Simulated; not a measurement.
# Mn2Sn2O5, PBE: a self-consistent calculation at fixed positions

Program: an electronic-structure code (development build), plane waves with its own PAW datasets. The cell is a crystal's, with a point defect. It was generated, and needn't be a real material.

## Input

Lengths are in Å, energies in eV and positions fractional. Keys for the starting density, mixing and convergence are left out.

```yaml
crystal:
  lattice:
    - [-0.047842, -3.250185, 4.375462]
    - [2.612172, -1.667478, -4.28846]
    - [3.332412, 1.699016, 4.247946]
  atoms:
    - { symbol: Mn, position: [0.615681, 0.355039, 0.08695] }
    - { symbol: Mn, position: [0.365599, 0.632053, 0.932427] }
    - { symbol: Sn, position: [0.884938, 0.206013, 0.47167] }
    - { symbol: Sn, position: [0.127473, 0.815826, 0.541459] }
    - { symbol: O, position: [0.016984, 0.553359, 0.734039] }
    - { symbol: O, position: [0.783211, 0.991313, 0.801861] }
    - { symbol: O, position: [0.005923, 0.433316, 0.195411] }
    - { symbol: O, position: [0.505744, 0.748276, 0.256038] }
    - { symbol: O, position: [0.254615, 0.090801, 0.249621] }
kpoints:
  mp_grid: { grid: [4, 4, 4], shift: [0.0, 0.5, 0.5] }
magnetization:
  spin_polarized: false
scf:
  occupations: { method: fermi_dirac }
  lower_state_search: "off"
hamiltonian:
  pseudopotentials: { kind: paw }
  xc: pbe
basis:
  ecutwfc: 420
```

## Result

- Free energy: -22674.6709 eV per cell, -2519.4079 eV per atom (its zero depends on the PAW datasets)
- Energy extrapolated to zero smearing: -22674.4334 eV per cell
- Valence electrons: 88
- k-points at the start of the run: 32
- Spin: not polarised

Electrons near each atom are the smooth valence density's integral over a sphere (radii in Å: Mn 1.40, Sn 1.40, O 0.95). The spheres may overlap, only waves up to 11 Å⁻¹ are summed, and the values aren't ionic charges.

| Atom | Electrons |
|---|---|
| Mn 1 | 14.32 |
| Mn 2 | 14.23 |
| Sn 3 | 12.69 |
| Sn 4 | 12.72 |
| O 5 | 5.87 |
| O 6 | 5.56 |
| O 7 | 5.66 |
| O 8 | 5.59 |
| O 9 | 5.63 |

Long-wave Fourier components of the smooth valence density, as its integral over the cell times exp(-iG·r), in electrons:

| h k l | d, Å | Re | Im |
|---|---|---|---|
| 0 0 1 | 4.950 | 4.04 | -5.88 |
| 1 0 0 | 4.627 | 3.83 | -2.28 |
| 0 1 0 | 4.505 | -8.97 | 1.08 |
| 1 -1 1 | 4.305 | -2.20 | 0.49 |
| 1 -1 0 | 4.021 | -15.3 | 6.49 |
| 1 0 1 | 3.982 | -25.4 | 8.90 |
| 0 1 -1 | 3.896 | -5.44 | -1.60 |
| 1 0 -1 | 2.988 | -23.7 | -6.72 |
| 0 1 1 | 2.958 | -28.3 | 0.67 |
| 1 -1 2 | 2.799 | -26.6 | 2.09 |
| 1 1 0 | 2.772 | 23.4 | -2.70 |
| 2 -1 1 | 2.717 | 26.0 | 0.85 |
| 1 -2 1 | 2.641 | 22.6 | -6.24 |
| 1 -1 -1 | 2.571 | 10.1 | 4.28 |

This state isn't known to be the ground state.
